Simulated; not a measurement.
# Na4Ag2Sb2, PBE: a self-consistent calculation at fixed positions

Program: an electronic-structure code (development build), plane waves with its own PAW datasets. The cell is strained, with displaced atoms. It was generated, and needn't be a real material.

## Input

Lengths are in Å, energies in eV and positions fractional. Keys for the starting density, mixing and convergence are left out.

```yaml
crystal:
  lattice:
    - [4.743333, 4.019973, -0.023549]
    - [4.560826, -3.805389, 0.031364]
    - [-0.004855, 0.040113, -5.915201]
  atoms:
    - { symbol: Na, position: [0.610873, 0.964638, 0.741201] }
    - { symbol: Na, position: [0.331719, 0.994574, 0.256818] }
    - { symbol: Na, position: [0.990813, 0.676369, 0.251321] }
    - { symbol: Na, position: [0.014646, 0.340337, 0.767417] }
    - { symbol: Ag, position: [0.514564, 0.506123, 0.972003] }
    - { symbol: Ag, position: [0.508561, 0.526206, 0.500029] }
    - { symbol: Sb, position: [0.189987, 0.806316, 0.767805] }
    - { symbol: Sb, position: [0.791184, 0.195105, 0.262038] }
kpoints:
  mp_grid: { grid: [3, 3, 3], shift: [0.5, 0.0, 0.5] }
magnetization:
  spin_polarized: false
scf:
  occupations: { method: fermi_dirac }
  lower_state_search: "off"
hamiltonian:
  pseudopotentials: { kind: paw }
  xc: pbe
basis:
  ecutwfc: 420
```

## Result

- Free energy: -34098.3977 eV per cell, -4262.2997 eV per atom (its zero depends on the PAW datasets)
- Energy extrapolated to zero smearing: -34098.3968 eV per cell
- Valence electrons: 104
- k-points at the start of the run: 14
- Spin: not polarised

Electrons near each atom are the smooth valence density's integral over a sphere (radii in Å: Na 1.40, Ag 1.40, Sb 1.40). The spheres may overlap, only waves up to 11 Å⁻¹ are summed, and the values aren't ionic charges.

| Atom | Electrons |
|---|---|
| Na 1 | 8.27 |
| Na 2 | 8.25 |
| Na 3 | 8.24 |
| Na 4 | 8.24 |
| Ag 5 | 18.02 |
| Ag 6 | 18.03 |
| Sb 7 | 13.16 |
| Sb 8 | 13.11 |

Long-wave Fourier components of the smooth valence density, as the integral over the cell of the density times exp(-iG·r), in electrons:

| h k l | d, Å | Re | Im |
|---|---|---|---|
| 1 0 0 | 6.125 | -19.9 | 0.83 |
| 0 0 1 | 5.915 | 0.23 | 2.88 |
| 0 1 0 | 5.851 | -16.8 | 5.84 |
| 1 1 0 | 4.648 | 35.9 | -6.94 |
| 1 0 1 | 4.275 | 12.8 | -5.07 |
| 1 0 -1 | 4.235 | -9.20 | 2.02 |
| 0 1 -1 | 4.184 | 8.66 | 2.65 |
| 0 1 1 | 4.136 | -10.4 | -4.21 |
| 1 -1 0 | 3.909 | -2.03 | -0.88 |
| 1 1 -1 | 3.659 | -2.79 | 2.01 |
| 1 1 1 | 3.651 | 3.63 | -0.70 |
| 1 -1 1 | 3.282 | -12.0 | -0.55 |
| 1 -1 -1 | 3.241 | 11.5 | -4.67 |
| 2 0 0 | 3.063 | 21.9 | -6.75 |

This state isn't known to be the ground state.
